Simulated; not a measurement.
# SO4Zn, PBE: a self-consistent calculation at fixed positions

Program: an electronic-structure code (development build), plane waves with its own PAW datasets. The cell is strained, with displaced atoms. It was generated, and needn't be a real material.

## Input

Lengths are in Å, energies in eV and positions fractional. Keys for the starting density, mixing and convergence are left out.

```yaml
crystal:
  lattice:
    - [0.013743, 3.647272, 3.644133]
    - [3.614295, 0.02221, 3.635666]
    - [3.623027, 3.647538, 0.013478]
  atoms:
    - { symbol: S, position: [0.996337, 0.001713, 0.003816] }
    - { symbol: O, position: [0.878752, 0.876367, 0.88016] }
    - { symbol: O, position: [0.878376, 0.879219, 0.361622] }
    - { symbol: O, position: [0.360068, 0.878934, 0.880734] }
    - { symbol: O, position: [0.876269, 0.360897, 0.880222] }
    - { symbol: Zn, position: [0.750731, 0.749227, 0.744524] }
kpoints:
  mp_grid: { grid: [4, 4, 4], shift: [0.5, 0.0, 0.5] }
magnetization:
  spin_polarized: false
scf:
  occupations: { method: fermi_dirac }
  lower_state_search: "off"
hamiltonian:
  pseudopotentials: { kind: paw }
  xc: pbe
basis:
  ecutwfc: 420
```

## Result

- Free energy: -6484.6876 eV per cell, -1080.7813 eV per atom (its zero depends on the PAW datasets)
- Energy extrapolated to zero smearing: -6484.6876 eV per cell
- Valence electrons: 42
- k-points at the start of the run: 32
- Spin: not polarised

Electrons near each atom are the smooth valence density's integral over a sphere (radii in Å: S 1.32, O 0.95, Zn 1.40). The spheres may overlap, only waves up to 11 Å⁻¹ are summed, and the values aren't ionic charges.

| Atom | Electrons |
|---|---|
| S 1 | 9.43 |
| O 2 | 6.03 |
| O 3 | 6.12 |
| O 4 | 6.07 |
| O 5 | 6.11 |
| Zn 6 | 15.23 |

Long-wave Fourier components of the smooth valence density, as its integral over the cell times exp(-iG·r), in electrons:

| h k l | d, Å | Re | Im |
|---|---|---|---|
| 1 1 1 | 4.207 | 11.8 | -16.4 |
| 0 0 1 | 4.186 | 11.2 | 16.2 |
| 1 0 0 | 4.186 | 11.4 | 16.5 |
| 0 1 0 | 4.173 | 11.3 | 16.4 |
| 1 0 1 | 3.636 | -5.09 | -0.26 |
| 1 1 0 | 3.633 | -5.04 | 0.06 |
| 0 1 1 | 3.612 | -5.10 | -0.44 |
| 2 1 1 | 2.578 | 9.29 | 0.31 |
| 1 1 2 | 2.571 | 9.24 | 0.43 |
| 1 2 1 | 2.563 | 9.24 | 0.08 |
| 0 1 -1 | 2.562 | 9.22 | -0.11 |
| 1 0 -1 | 2.560 | 9.22 | -0.19 |
| 1 -1 0 | 2.555 | 9.21 | -0.14 |
| 2 1 2 | 2.199 | -4.07 | 1.88 |

This state isn't known to be the ground state.
